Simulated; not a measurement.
# B2Os3Lu, PBE: a self-consistent calculation at fixed positions

Program: an electronic-structure code (development build), plane waves with its own PAW datasets. The cell is disordered. It was generated, and needn't be a real material.

## Input

Lengths are in Å, energies in eV and positions fractional. Keys for the starting density, mixing and convergence are left out.

```yaml
crystal:
  lattice:
    - [4.561919, -0.43901, 0.390516]
    - [0.408558, 3.628431, 0.167435]
    - [0.481939, 0.435121, 4.793819]
  atoms:
    - { symbol: B, position: [0.540848, 0.358206, 0.310747] }
    - { symbol: B, position: [0.250922, 0.636662, 0.553168] }
    - { symbol: Os, position: [0.929619, 0.580757, 0.037809] }
    - { symbol: Os, position: [0.697937, 0.642064, 0.609135] }
    - { symbol: Os, position: [0.051524, 0.159532, 0.465086] }
    - { symbol: Lu, position: [0.374287, 0.084966, 0.95012] }
kpoints:
  mp_grid: { grid: [4, 5, 4], shift: [0.0, 0.5, 0.5] }
magnetization:
  spin_polarized: false
scf:
  occupations: { method: fermi_dirac }
  lower_state_search: "off"
hamiltonian:
  pseudopotentials: { kind: paw }
  xc: pbe
basis:
  ecutwfc: 420
```

## Result

- Free energy: -49194.7380 eV per cell, -8199.1230 eV per atom (its zero depends on the PAW datasets)
- Energy extrapolated to zero smearing: -49194.6692 eV per cell
- Valence electrons: 79
- k-points at the start of the run: 40
- Spin: not polarised

Electrons near each atom are the smooth valence density's integral over a sphere (radii in Å: B 1.15, Os 1.40, Lu 1.40). The spheres may overlap, only waves up to 11 Å⁻¹ are summed, and the values aren't ionic charges.

| Atom | Electrons |
|---|---|
| B 1 | 3.02 |
| B 2 | 3.25 |
| Os 3 | 15.12 |
| Os 4 | 15.51 |
| Os 5 | 15.43 |
| Lu 6 | 23.40 |

Long-wave Fourier components of the smooth valence density, as its integral over the cell times exp(-iG·r), in electrons:

| h k l | d, Å | Re | Im |
|---|---|---|---|
| 0 0 1 | 4.713 | 7.43 | 7.43 |
| 1 0 0 | 4.529 | 2.14 | -3.35 |
| 0 1 0 | 3.616 | 3.77 | -5.26 |
| 1 0 1 | 3.592 | -10.8 | -20.6 |
| 0 1 1 | 3.093 | 3.31 | -0.43 |
| 1 0 -1 | 3.015 | -8.57 | -2.21 |
| 1 -1 0 | 2.834 | 5.34 | -21.0 |
| 1 1 0 | 2.818 | -25.0 | -17.7 |
| 1 1 1 | 2.695 | -18.0 | 2.03 |
| 0 1 -1 | 2.688 | 10.1 | -4.95 |
| 1 -1 -1 | 2.434 | -21.9 | -24.2 |
| 1 -1 1 | 2.423 | -12.7 | -19.7 |
| 0 0 2 | 2.357 | 25.2 | 1.69 |
| 2 0 0 | 2.264 | 3.66 | 11.0 |

This state isn't known to be the ground state.
